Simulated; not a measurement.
# S4TeIn2, HSE06: a self-consistent calculation at fixed positions

Program: an electronic-structure code (development build), plane waves with its own PAW datasets. The cell is a known structure type with other elements put in, at an estimated volume. It was generated, and needn't be a real material.

## Input

Lengths are in Å, energies in eV and positions fractional. Keys for the starting density, mixing and convergence are left out.

```yaml
crystal:
  lattice:
    - [0.0, 5.695323, 0.0]
    - [5.695323, 0.0, 0.0]
    - [2.847662, 2.847662, -5.829703]
  atoms:
    - { symbol: S, position: [0.367, 0.407, 0.726] }
    - { symbol: S, position: [0.593, 0.093, 0.274] }
    - { symbol: S, position: [0.907, 0.867, 0.726] }
    - { symbol: S, position: [0.133, 0.633, 0.274] }
    - { symbol: Te, position: [0.0, 0.0, 0.0] }
    - { symbol: In, position: [0.75, 0.25, 0.5] }
    - { symbol: In, position: [0.5, 0.5, 0.0] }
kpoints:
  mp_grid: { grid: [2, 2, 2], shift: [0, 0, 0] }
magnetization:
  spin_polarized: false
scf:
  occupations: { method: fermi_dirac }
hamiltonian:
  pseudopotentials: { kind: paw }
  xc: hse06
basis:
  ecutwfc: 420
```

## Result

The hybrid ran on the mesh above. Its free energy and density were then corrected to a 4×4×3 mesh, by adding the change that a PBE run showed between the two meshes.

- Free energy: -21797.5186 eV per cell, -3113.9312 eV per atom (its zero depends on the PAW datasets)
- Valence electrons: 66
- k-points at the start of the run: 4
- Spin: not polarised

Electrons near each atom are the smooth valence density's integral over a sphere (radii in Å: S 1.32, Te 1.40, In 1.40). The spheres may overlap, only waves up to 11 Å⁻¹ are summed, and the values aren't ionic charges.

| Atom | Electrons |
|---|---|
| S 1 | 5.27 |
| S 2 | 5.27 |
| S 3 | 5.27 |
| S 4 | 5.27 |
| Te 5 | 13.99 |
| In 6 | 11.41 |
| In 7 | 11.39 |

Long-wave Fourier components of the smooth valence density, as its integral over the cell times exp(-iG·r), in electrons:

| h k l | d, Å | Re | Im |
|---|---|---|---|
| 0 0 1 | 5.830 | 10.4 | 0.00 |
| 0 1 0 | 5.117 | 2.45 | -8.56 |
| 0 1 1 | 5.117 | 2.45 | 8.56 |
| 1 0 0 | 5.117 | 2.45 | 8.56 |
| 1 0 1 | 5.117 | 2.45 | -8.56 |
| 1 -1 0 | 4.027 | 11.2 | 0.00 |
| 1 1 1 | 4.027 | 11.2 | 0.00 |
| 1 1 0 | 3.313 | 26.4 | 12.0 |
| 1 1 2 | 3.313 | 26.4 | -12.0 |
| 1 -1 1 | 3.313 | 26.4 | 12.0 |
| 1 -1 -1 | 3.313 | 26.4 | -12.0 |
| 0 1 -1 | 3.210 | 1.91 | 8.60 |
| 1 0 -1 | 3.210 | 1.91 | -8.60 |
| 0 1 2 | 3.210 | 1.91 | -8.60 |

This state isn't known to be the ground state.
